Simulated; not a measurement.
# MnF3, a composed functional: a self-consistent calculation at fixed positions

Program: an electronic-structure code (development build), plane waves with its own PAW datasets. The system is an isolated atom, molecule or cluster in a periodic box.

## Input

Lengths are in Å, energies in eV and positions fractional. Keys for the starting density, mixing and convergence are left out.

```yaml
crystal:
  lattice:
    - [10.722486, 0.0, 0.0]
    - [0.0, 10.722486, 0.0]
    - [0.0, 0.0, 10.722486]
  atoms:
    - { symbol: Mn, position: [0.5, 0.5, 0.5], spin: 4.5 }
    - { symbol: F, position: [0.666641248, 0.5, 0.5] }
    - { symbol: F, position: [0.416679376, 0.644315554, 0.5] }
    - { symbol: F, position: [0.416679376, 0.355684446, 0.5] }
kpoints:
  mp_grid: { grid: [1, 1, 1], shift: [0, 0, 0] }
magnetization:
  spin_polarized: true
scf:
  occupations: { method: gaussian, width: 0.0155 }
hamiltonian:
  pseudopotentials: { kind: paw }
  xc:
    exchange: pbe
    correlation: pbe
    exx: { coeff: 0.289, omega: 0.301 }
basis:
  ecutwfc: 420
```

## Result

- Free energy: -6321.8957 eV per cell, -1580.4739 eV per atom (its zero depends on the PAW datasets)
- Valence electrons: 36
- k-points at the start of the run: 1
- Spin: collinear
- Total spin moment of the cell: about 4.0 μB

Electrons near each atom are the smooth valence density's integral over a sphere (radii in Å: Mn 1.40, F 0.96). The spheres may overlap, only waves up to 11 Å⁻¹ are summed, and the values aren't ionic charges. The spin moments are the program's own, from other spheres that don't overlap.

| Atom | Electrons | Spin moment, μB |
|---|---|---|
| Mn 1 | 15.06 | 3.16 |
| F 2 | 6.71 | 0.01 |
| F 3 | 6.72 | 0.04 |
| F 4 | 6.72 | 0.04 |

Long-wave Fourier components of the smooth valence density, as its integral over the cell times exp(-iG·r), in electrons:

| h k l | d, Å | Re | Im |
|---|---|---|---|
| 0 0 1 | 10.723 | -35.1 | 0.00 |
| 0 1 0 | 10.723 | -29.5 | 0.00 |
| 1 0 0 | 10.723 | -29.5 | -0.96 |
| 0 1 1 | 7.582 | 28.8 | 0.00 |
| 0 1 -1 | 7.582 | 28.8 | 0.00 |
| 1 0 1 | 7.582 | 28.8 | 0.94 |
| 1 0 -1 | 7.582 | 28.8 | 0.94 |
| 1 1 0 | 7.582 | 24.1 | -1.75 |
| 1 -1 0 | 7.582 | 24.1 | -1.75 |
| 1 1 1 | 6.191 | -23.5 | 1.71 |
| 1 1 -1 | 6.191 | -23.5 | 1.71 |
| 1 -1 1 | 6.191 | -23.5 | 1.71 |
| 1 -1 -1 | 6.191 | -23.5 | 1.71 |
| 0 0 2 | 5.361 | 32.6 | 0.00 |

This state isn't known to be the ground state.
